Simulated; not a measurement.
# TaBr2, PBE: a self-consistent calculation at fixed positions

Program: an electronic-structure code (development build), plane waves with its own PAW datasets. The system is an isolated atom, molecule or cluster in a periodic box.

## Input

Lengths are in Å, energies in eV and positions fractional. Keys for the starting density, mixing and convergence are left out.

```yaml
crystal:
  lattice:
    - [13.498959, 0.0, 0.0]
    - [0.0, 13.498959, 0.0]
    - [0.0, 0.0, 13.498959]
  atoms:
    - { symbol: Ta, position: [0.5, 0.5, 0.5] }
    - { symbol: Br, position: [0.5, 0.5, 0.695773538] }
    - { symbol: Br, position: [0.5, 0.5, 0.304226462] }
kpoints:
  mp_grid: { grid: [1, 1, 1], shift: [0.0, 0.0, 0.0] }
magnetization:
  spin_polarized: true
scf:
  occupations: { method: fermi_dirac }
hamiltonian:
  pseudopotentials: { kind: paw }
  xc: pbe
basis:
  ecutwfc: 420
```

## Result

- Free energy: -15496.2207 eV per cell, -5165.4069 eV per atom (its zero depends on the PAW datasets)
- Energy extrapolated to zero smearing: -15496.1999 eV per cell
- Valence electrons: 27
- k-points at the start of the run: 1
- Spin: collinear
- Total spin moment of the cell: about 3.0 μB

Electrons near each atom are the smooth valence density's integral over a sphere (radii in Å: Ta 1.40, Br 1.40). The spheres may overlap, only waves up to 11 Å⁻¹ are summed, and the values aren't ionic charges. The spin moments are the program's own, from other spheres that don't overlap.

| Atom | Electrons | Spin moment, μB |
|---|---|---|
| Ta 1 | 10.75 | 1.67 |
| Br 2 | 6.01 | -0.06 |
| Br 3 | 6.01 | -0.06 |

Long-wave Fourier components of the smooth valence density, as its integral over the cell times exp(-iG·r), in electrons:

| h k l | d, Å | Re | Im |
|---|---|---|---|
| 0 0 1 | 13.499 | -16.8 | 0.00 |
| 0 1 0 | 13.499 | -25.8 | 0.00 |
| 1 0 0 | 13.499 | -25.8 | 0.00 |
| 0 1 1 | 9.545 | 16.1 | 0.00 |
| 0 1 -1 | 9.545 | 16.1 | 0.00 |
| 1 0 1 | 9.545 | 16.1 | 0.00 |
| 1 0 -1 | 9.545 | 16.1 | 0.00 |
| 1 1 0 | 9.545 | 24.7 | 0.00 |
| 1 -1 0 | 9.545 | 24.7 | 0.00 |
| 1 1 1 | 7.794 | -15.5 | 0.00 |
| 1 1 -1 | 7.794 | -15.5 | 0.00 |
| 1 -1 1 | 7.794 | -15.5 | 0.00 |
| 1 -1 -1 | 7.794 | -15.5 | 0.00 |
| 0 0 2 | 6.750 | 1.59 | 0.00 |

This state isn't known to be the ground state.
